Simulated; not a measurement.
# Si2ThOs2, a composed functional: a self-consistent calculation at fixed positions

Program: an electronic-structure code (development build), plane waves with its own PAW datasets. The cell is strained, with displaced atoms. It was generated, and needn't be a real material.

## Input

Lengths are in Å, energies in eV and positions fractional. Keys for the starting density, mixing and convergence are left out.

```yaml
crystal:
  lattice:
    - [0.014017, 3.935749, -0.141824]
    - [4.272828, 0.014017, -0.127078]
    - [2.292196, 2.14092, -4.983404]
  atoms:
    - { symbol: Si, position: [0.39225, 0.359477, 0.252715] }
    - { symbol: Si, position: [0.580434, 0.592277, 0.742951] }
    - { symbol: Th, position: [0.013053, 0.021651, 0.985123] }
    - { symbol: Os, position: [0.748255, 0.267741, 0.471511] }
    - { symbol: Os, position: [0.259282, 0.767707, 0.472305] }
kpoints:
  mp_grid: { grid: [5, 5, 4], shift: [0.0, 0.5, 0.5] }
magnetization:
  spin_polarized: false
scf:
  occupations: { method: fermi_dirac }
  lower_state_search: "off"
hamiltonian:
  pseudopotentials: { kind: paw }
  xc: { exchange: { rpbe: 0.17, pbe: 0.83 }, correlation: pbesol }
basis:
  ecutwfc: 420
```

## Result

- Free energy: -37337.4713 eV per cell, -7467.4943 eV per atom (its zero depends on the PAW datasets)
- Energy extrapolated to zero smearing: -37337.4321 eV per cell
- Valence electrons: 52
- k-points at the start of the run: 50
- Spin: not polarised

Electrons near each atom are the smooth valence density's integral over a sphere (radii in Å: Si 1.40, Th 1.40, Os 1.40). The spheres may overlap, only waves up to 11 Å⁻¹ are summed, and the values aren't ionic charges.

| Atom | Electrons |
|---|---|
| Si 1 | 4.64 |
| Si 2 | 4.17 |
| Th 3 | 8.70 |
| Os 4 | 15.39 |
| Os 5 | 15.35 |

Long-wave Fourier components of the smooth valence density, as its integral over the cell times exp(-iG·r), in electrons:

| h k l | d, Å | Re | Im |
|---|---|---|---|
| 0 0 1 | 4.833 | -17.8 | -3.81 |
| 0 1 1 | 3.993 | 3.54 | -0.72 |
| 0 1 0 | 3.820 | 2.98 | -1.25 |
| 1 0 1 | 3.732 | 4.57 | -0.01 |
| 1 0 0 | 3.554 | 1.71 | -0.67 |
| 1 1 1 | 2.895 | -12.3 | -0.65 |
| 1 -1 0 | 2.885 | -12.0 | -1.53 |
| 0 1 2 | 2.649 | 4.17 | 0.37 |
| 1 1 2 | 2.591 | 17.3 | 3.11 |
| 1 0 2 | 2.582 | 3.24 | 0.20 |
| 0 1 -1 | 2.500 | 3.21 | -0.45 |
| 1 -1 1 | 2.489 | 16.2 | 4.20 |
| 1 -1 -1 | 2.466 | 16.7 | -1.37 |
| 0 0 2 | 2.417 | 14.1 | 5.21 |

This state isn't known to be the ground state.
